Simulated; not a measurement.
# NdSn3, r2SCAN: a self-consistent calculation at fixed positions

Program: an electronic-structure code (development build), plane waves with its own PAW datasets. The cell is strained, with displaced atoms. It was generated, and needn't be a real material.

## Input

Lengths are in Å, energies in eV and positions fractional. Keys for the starting density, mixing and convergence are left out.

```yaml
crystal:
  lattice:
    - [4.733628, -0.006441, 0.02662]
    - [-0.006441, 4.700117, 0.046066]
    - [0.02662, 0.046066, 4.671058]
  atoms:
    - { symbol: Nd, position: [0.958067, 0.992462, 0.016887] }
    - { symbol: Sn, position: [0.017619, 0.538498, 0.506168] }
    - { symbol: Sn, position: [0.488848, 0.962663, 0.490123] }
    - { symbol: Sn, position: [0.476992, 0.520274, 0.974727] }
kpoints:
  mp_grid: { grid: [4, 4, 4], shift: [0.0, 0.5, 0.5] }
magnetization:
  spin_polarized: false
scf:
  occupations: { method: fermi_dirac, width: 0.0425 }
  lower_state_search: standard
hamiltonian:
  pseudopotentials: { kind: paw }
  xc: r2scan
basis:
  ecutwfc: 500
```

## Result

- Free energy: -25460.2402 eV per cell, -6365.0600 eV per atom (its zero depends on the PAW datasets)
- Energy extrapolated to zero smearing: -25460.2056 eV per cell
- Valence electrons: 56
- k-points at the start of the run: 32
- Spin: not polarised

Electrons near each atom are the smooth valence density's integral over a sphere (radii in Å: Nd 1.40, Sn 1.40). The spheres may overlap, only waves up to 11 Å⁻¹ are summed, and the values aren't ionic charges.

| Atom | Electrons |
|---|---|
| Nd 1 | 11.58 |
| Sn 2 | 12.29 |
| Sn 3 | 12.29 |
| Sn 4 | 12.27 |

Long-wave Fourier components of the smooth valence density, as the integral over the cell of the density times exp(-iG·r), in electrons:

| h k l | d, Å | Re | Im |
|---|---|---|---|
| 1 0 0 | 4.733 | -1.27 | -0.93 |
| 0 1 0 | 4.699 | -0.92 | 7.00 |
| 0 0 1 | 4.670 | -1.19 | 0.40 |
| 0 1 1 | 3.346 | -1.51 | -5.76 |
| 1 0 1 | 3.344 | -1.23 | 0.99 |
| 1 -1 0 | 3.340 | -1.86 | 4.23 |
| 1 1 0 | 3.330 | -1.01 | 2.86 |
| 1 0 -1 | 3.306 | -2.07 | 3.48 |
| 0 1 -1 | 3.280 | -1.40 | 0.36 |
| 1 1 1 | 2.740 | 26.9 | 2.33 |
| 1 -1 -1 | 2.724 | 27.4 | 2.23 |
| 1 -1 1 | 2.709 | 27.1 | 3.62 |
| 1 1 -1 | 2.684 | 26.4 | 0.74 |
| 2 0 0 | 2.367 | 22.7 | 3.56 |

This state isn't known to be the ground state. Spin polarisation was switched off, and a magnetic state may lie much lower.
